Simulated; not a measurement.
# S6Cu4Cs2, PBE: a self-consistent calculation at fixed positions

Program: an electronic-structure code (development build), plane waves with its own PAW datasets. The cell is a known structure type with other elements put in, then strained and with its atoms displaced. It was generated, and needn't be a real material.

## Input

Lengths are in Å, energies in eV and positions fractional. Keys for the starting density, mixing and convergence are left out.

```yaml
crystal:
  lattice:
    - [4.520986, 5.725461, 0.080665]
    - [4.339834, -5.580753, -0.056398]
    - [-0.014345, -0.064724, -5.495522]
  atoms:
    - { symbol: S, position: [0.629024, 0.818066, 0.749816] }
    - { symbol: S, position: [0.3957, 0.177946, 0.246503] }
    - { symbol: S, position: [0.817958, 0.623932, 0.256532] }
    - { symbol: S, position: [0.192998, 0.381773, 0.756298] }
    - { symbol: Cu, position: [0.832781, 0.849884, 0.990536] }
    - { symbol: Cu, position: [0.166587, 0.146865, 0.501381] }
    - { symbol: Cu, position: [0.164119, 0.161075, 0.991275] }
    - { symbol: Cu, position: [0.835592, 0.844383, 0.485642] }
    - { symbol: Cs, position: [0.694788, 0.319235, 0.744007] }
    - { symbol: Cs, position: [0.313481, 0.68266, 0.261861] }
    - { symbol: S, position: [0.119747, 0.869936, 0.756429] }
    - { symbol: S, position: [0.884189, 0.123706, 0.261467] }
kpoints:
  mp_grid: { grid: [3, 3, 4], shift: [0.5, 0.0, 0.5] }
magnetization:
  spin_polarized: false
scf:
  occupations: { method: fermi_dirac }
  lower_state_search: "off"
hamiltonian:
  pseudopotentials: { kind: paw }
  xc: pbe
basis:
  ecutwfc: 420
```

## Result

- Free energy: -43257.4366 eV per cell, -3604.7864 eV per atom (its zero depends on the PAW datasets)
- Energy extrapolated to zero smearing: -43257.2422 eV per cell
- Valence electrons: 130
- k-points at the start of the run: 18
- Spin: not polarised

Electrons near each atom are the smooth valence density's integral over a sphere (radii in Å: S 1.32, Cu 1.40, Cs 1.40). The spheres may overlap, only waves up to 11 Å⁻¹ are summed, and the values aren't ionic charges.

| Atom | Electrons |
|---|---|
| S 1 | 5.68 |
| S 2 | 5.36 |
| S 3 | 5.56 |
| S 4 | 5.55 |
| Cu 5 | 19.24 |
| Cu 6 | 18.94 |
| Cu 7 | 19.12 |
| Cu 8 | 19.28 |
| Cs 9 | 6.69 |
| Cs 10 | 6.69 |
| S 11 | 5.26 |
| S 12 | 5.30 |

Long-wave Fourier components of the smooth valence density, as its integral over the cell times exp(-iG·r), in electrons:

| h k l | d, Å | Re | Im |
|---|---|---|---|
| 1 0 0 | 7.083 | 34.9 | 0.53 |
| 0 1 0 | 6.864 | 38.9 | 0.23 |
| 1 -1 0 | 5.650 | 66.9 | 0.19 |
| 0 0 1 | 5.494 | -0.75 | 0.58 |
| 1 1 0 | 4.429 | -24.4 | 0.69 |
| 1 0 -1 | 4.381 | 0.68 | -0.79 |
| 0 1 1 | 4.312 | 2.47 | -1.31 |
| 1 0 1 | 4.302 | -0.61 | 0.48 |
| 0 1 -1 | 4.267 | -3.56 | -1.22 |
| 1 -1 -1 | 3.986 | 0.57 | 1.25 |
| 1 -1 1 | 3.893 | 0.18 | 3.07 |
| 2 0 0 | 3.541 | -39.5 | 0.42 |
| 2 -1 0 | 3.507 | 30.9 | 0.69 |
| 1 1 -1 | 3.456 | -2.64 | 1.06 |

This state isn't known to be the ground state.
